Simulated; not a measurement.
# Al4O8H4, a composed functional: a self-consistent calculation at fixed positions

Program: an electronic-structure code (development build), plane waves with its own PAW datasets. The cell matches entry 9005759 of the Crystallography Open Database, at 0.973 times its volume per atom.

## Input

Lengths are in Å, energies in eV and positions fractional. Keys for the starting density, mixing and convergence are left out.

```yaml
crystal:
  lattice:
    - [4.36062926, 0.0, 0.0]
    - [0.0, 9.33947759, 0.0]
    - [0.0, 0.0, 2.81929293]
  atoms:
    - { symbol: Al, position: [0.04472, 0.8555, 0.75] }
    - { symbol: Al, position: [0.95528, 0.1445, 0.25] }
    - { symbol: Al, position: [0.54472, 0.6445, 0.25] }
    - { symbol: Al, position: [0.45528, 0.3555, 0.75] }
    - { symbol: O, position: [0.71234, 0.19892, 0.75] }
    - { symbol: O, position: [0.28766, 0.80108, 0.25] }
    - { symbol: O, position: [0.21234, 0.30108, 0.25] }
    - { symbol: O, position: [0.78766, 0.69892, 0.75] }
    - { symbol: O, position: [0.19714, 0.05338, 0.75] }
    - { symbol: O, position: [0.80286, 0.94662, 0.25] }
    - { symbol: O, position: [0.69714, 0.44662, 0.25] }
    - { symbol: O, position: [0.30286, 0.55338, 0.75] }
    - { symbol: H, position: [0.4095, 0.0876, 0.75] }
    - { symbol: H, position: [0.5905, 0.9124, 0.25] }
    - { symbol: H, position: [0.9095, 0.4124, 0.25] }
    - { symbol: H, position: [0.0905, 0.5876, 0.75] }
kpoints:
  mp_grid: { grid: [4, 2, 6], shift: [0.0, 0.0, 0.0] }
magnetization:
  spin_polarized: false
scf:
  occupations: { method: fermi_dirac }
  lower_state_search: "off"
hamiltonian:
  pseudopotentials: { kind: paw }
  xc: { exchange: rpbe, correlation: lyp }
basis:
  ecutwfc: 420
```

## Result

- Free energy: -6803.5647 eV per cell, -425.2228 eV per atom (its zero depends on the PAW datasets)
- Energy extrapolated to zero smearing: -6803.5647 eV per cell
- Valence electrons: 64
- k-points at the start of the run: 24
- Spin: not polarised

Electrons near each atom are the smooth valence density's integral over a sphere (radii in Å: Al 1.40, O 0.95, H 0.66). The spheres may overlap, only waves up to 11 Å⁻¹ are summed, and the values aren't ionic charges.

| Atom | Electrons |
|---|---|
| Al 1 | 4.03 |
| Al 2 | 4.03 |
| Al 3 | 4.03 |
| Al 4 | 4.03 |
| O 5 | 5.95 |
| O 6 | 5.95 |
| O 7 | 5.95 |
| O 8 | 5.95 |
| O 9 | 6.04 |
| O 10 | 6.04 |
| O 11 | 6.04 |
| O 12 | 6.04 |
| H 13 | 1.04 |
| H 14 | 1.04 |
| H 15 | 1.04 |
| H 16 | 1.04 |

Long-wave Fourier components of the smooth valence density, as its integral over the cell times exp(-iG·r), in electrons:

| h k l | d, Å | Re | Im |
|---|---|---|---|
| 0 2 0 | 4.670 | -0.69 | 0.00 |
| 1 1 0 | 3.951 | 5.39 | 0.00 |
| 1 -1 0 | 3.951 | 5.39 | 0.00 |
| 1 2 0 | 3.187 | -0.39 | 0.00 |
| 1 -2 0 | 3.187 | 0.39 | 0.00 |
| 1 3 0 | 2.534 | 5.36 | 0.00 |
| 1 -3 0 | 2.534 | 5.36 | 0.00 |
| 0 2 1 | 2.413 | 19.9 | 0.00 |
| 0 2 -1 | 2.413 | -19.9 | 0.00 |
| 1 0 1 | 2.368 | 0.44 | 0.00 |
| 1 0 -1 | 2.368 | -0.44 | 0.00 |
| 0 4 0 | 2.335 | 6.39 | 0.00 |
| 1 1 1 | 2.295 | -2.53 | 0.00 |
| 1 1 -1 | 2.295 | 2.53 | 0.00 |

This state isn't known to be the ground state.
